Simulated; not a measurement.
# La2Co2AlC, PBE: a self-consistent calculation at fixed positions

Program: an electronic-structure code (development build), plane waves with its own PAW datasets. The cell is strained, with displaced atoms. It was generated, and needn't be a real material.

## Input

Lengths are in Å, energies in eV and positions fractional. Keys for the starting density, mixing and convergence are left out.

```yaml
crystal:
  lattice:
    - [-2.115277, 3.090846, 4.616386]
    - [4.228266, -0.001264, -0.000203]
    - [2.11343, 3.078444, -4.608893]
  atoms:
    - { symbol: La, position: [0.179967, 0.66347, 0.806402] }
    - { symbol: La, position: [0.811854, 0.326099, 0.187973] }
    - { symbol: Co, position: [0.290847, 0.961594, 0.314146] }
    - { symbol: Co, position: [0.702049, 0.006943, 0.6923] }
    - { symbol: Al, position: [0.49289, 0.512068, 0.499248] }
    - { symbol: C, position: [0.001193, 0.017644, 0.992452] }
kpoints:
  mp_grid: { grid: [4, 5, 4], shift: [0.0, 0.0, 0.5] }
magnetization:
  spin_polarized: true
  magnetic_field: 7.08
scf:
  occupations: { method: fermi_dirac, width: 0.0675 }
hamiltonian:
  pseudopotentials: { kind: paw }
  xc: pbe
basis:
  ecutwfc: 420
```

## Result

- Free energy: -23542.6772 eV per cell, -3923.7795 eV per atom (its zero depends on the PAW datasets)
- Energy extrapolated to zero smearing: -23542.6444 eV per cell
- Valence electrons: 63
- k-points at the start of the run: 40
- Spin: collinear, with every site's spin moment under 0.01 μB

Electrons near each atom are the smooth valence density's integral over a sphere (radii in Å: La 1.40, Co 1.39, Al 1.40, C 1.06). The spheres may overlap, only waves up to 11 Å⁻¹ are summed, and the values aren't ionic charges.

| Atom | Electrons |
|---|---|
| La 1 | 8.23 |
| La 2 | 8.21 |
| Co 3 | 17.02 |
| Co 4 | 17.05 |
| Al 5 | 2.32 |
| C 6 | 3.76 |

Long-wave Fourier components of the smooth valence density, as its integral over the cell times exp(-iG·r), in electrons:

| h k l | d, Å | Re | Im |
|---|---|---|---|
| 1 0 0 | 5.134 | -0.77 | -0.15 |
| 0 0 1 | 5.122 | -4.41 | 0.48 |
| 1 0 -1 | 4.612 | 24.8 | 1.07 |
| 1 -1 -1 | 3.844 | 26.8 | -1.49 |
| 0 1 0 | 3.844 | 23.9 | 2.37 |
| 1 -1 0 | 3.489 | -17.6 | 1.33 |
| 0 1 1 | 3.487 | -12.8 | -1.27 |
| 1 0 1 | 3.085 | -8.77 | 0.46 |
| 2 -1 -1 | 2.784 | 0.36 | 0.44 |
| 1 1 0 | 2.783 | 3.45 | -0.43 |
| 0 1 -1 | 2.780 | -5.14 | -1.77 |
| 1 -1 -2 | 2.780 | -0.07 | 0.14 |
| 2 0 -1 | 2.755 | -8.74 | -0.65 |
| 1 0 -2 | 2.749 | -15.6 | -0.87 |

This state isn't known to be the ground state.
